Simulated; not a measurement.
# Sn8Zn8Ba3, a composed functional: a self-consistent calculation at fixed positions

Program: an electronic-structure code (development build), plane waves with its own PAW datasets. The cell is a crystal's, with a point defect. It was generated, and needn't be a real material.

## Input

Lengths are in Å, energies in eV and positions fractional. Keys for the starting density, mixing and convergence are left out.

```yaml
crystal:
  lattice:
    - [9.564303, 0.034754, 0.085994]
    - [0.017377, 4.765374, -0.002969]
    - [0.103871, -0.007172, 11.466576]
  atoms:
    - { symbol: Sn, position: [0.992704, 0.497186, 0.871593] }
    - { symbol: Sn, position: [0.501666, 0.490472, 0.875903] }
    - { symbol: Sn, position: [0.25219, 0.02042, 0.136406] }
    - { symbol: Sn, position: [0.755799, 0.989495, 0.119906] }
    - { symbol: Zn, position: [0.996337, 0.519597, 0.617948] }
    - { symbol: Zn, position: [0.502848, 0.479961, 0.615577] }
    - { symbol: Zn, position: [0.250953, 0.000935, 0.389669] }
    - { symbol: Zn, position: [0.753808, 0.007043, 0.378377] }
    - { symbol: Ba, position: [0.499069, 0.510976, 0.254283] }
    - { symbol: Ba, position: [0.242592, 0.012206, 0.75738] }
    - { symbol: Ba, position: [0.742478, 0.997699, 0.755551] }
    - { symbol: Sn, position: [0.992238, 0.010498, 0.485671] }
    - { symbol: Sn, position: [0.499074, 0.977312, 0.509311] }
    - { symbol: Sn, position: [0.242473, 0.498476, 0.493984] }
    - { symbol: Sn, position: [0.74108, 0.502272, 0.500606] }
    - { symbol: Zn, position: [0.995237, 0.998308, 0.989847] }
    - { symbol: Zn, position: [0.482837, 0.98767, 0.99558] }
    - { symbol: Zn, position: [0.243165, 0.504955, 0.997045] }
    - { symbol: Zn, position: [0.74135, 0.50781, 0.00736] }
kpoints:
  mp_grid: { grid: [2, 4, 2], shift: [0.5, 0.5, 0.5] }
magnetization:
  spin_polarized: false
scf:
  occupations: { method: methfessel_paxton, width: 0.0838 }
  lower_state_search: "off"
hamiltonian:
  pseudopotentials: { kind: paw }
  xc: { exchange: { rpw86: 0.32, slater: 0.68 }, correlation: pbesol }
basis:
  ecutwfc: 420
```

## Result

- Free energy: -90855.3621 eV per cell, -4781.8612 eV per atom (its zero depends on the PAW datasets)
- Energy extrapolated to zero smearing: -90855.3641 eV per cell
- Valence electrons: 238
- k-points at the start of the run: 8
- Spin: not polarised

Electrons near each atom are the smooth valence density's integral over a sphere (radii in Å: Sn 1.40, Zn 1.40, Ba 1.40). The spheres may overlap, only waves up to 11 Å⁻¹ are summed, and the values aren't ionic charges.

| Atom | Electrons |
|---|---|
| Sn 1 | 12.30 |
| Sn 2 | 12.30 |
| Sn 3 | 12.20 |
| Sn 4 | 12.26 |
| Zn 5 | 11.23 |
| Zn 6 | 11.33 |
| Zn 7 | 11.31 |
| Zn 8 | 11.25 |
| Ba 9 | 7.36 |
| Ba 10 | 7.35 |
| Ba 11 | 7.37 |
| Sn 12 | 12.26 |
| Sn 13 | 12.31 |
| Sn 14 | 12.30 |
| Sn 15 | 12.30 |
| Zn 16 | 11.13 |
| Zn 17 | 11.17 |
| Zn 18 | 11.09 |
| Zn 19 | 11.18 |

Long-wave Fourier components of the smooth valence density, as its integral over the cell times exp(-iG·r), in electrons:

| h k l | d, Å | Re | Im |
|---|---|---|---|
| 0 0 1 | 11.465 | -3.68 | 8.84 |
| 1 0 0 | 9.563 | -8.43 | 0.81 |
| 1 0 1 | 7.410 | -0.67 | 6.70 |
| 1 0 -1 | 7.279 | 1.14 | -6.44 |
| 0 0 2 | 5.733 | 71.2 | 4.45 |
| 1 0 2 | 4.956 | 7.11 | 4.22 |
| 1 0 -2 | 4.878 | 2.93 | -3.12 |
| 2 0 0 | 4.782 | -6.12 | 1.25 |
| 0 1 0 | 4.765 | 5.97 | 0.57 |
| 2 0 1 | 4.442 | 1.08 | 43.6 |
| 0 1 -1 | 4.402 | 0.08 | 38.7 |
| 0 1 1 | 4.398 | 0.67 | -38.2 |
| 2 0 -1 | 4.385 | -2.13 | -38.5 |
| 1 1 0 | 4.278 | 3.76 | -1.51 |

This state isn't known to be the ground state.
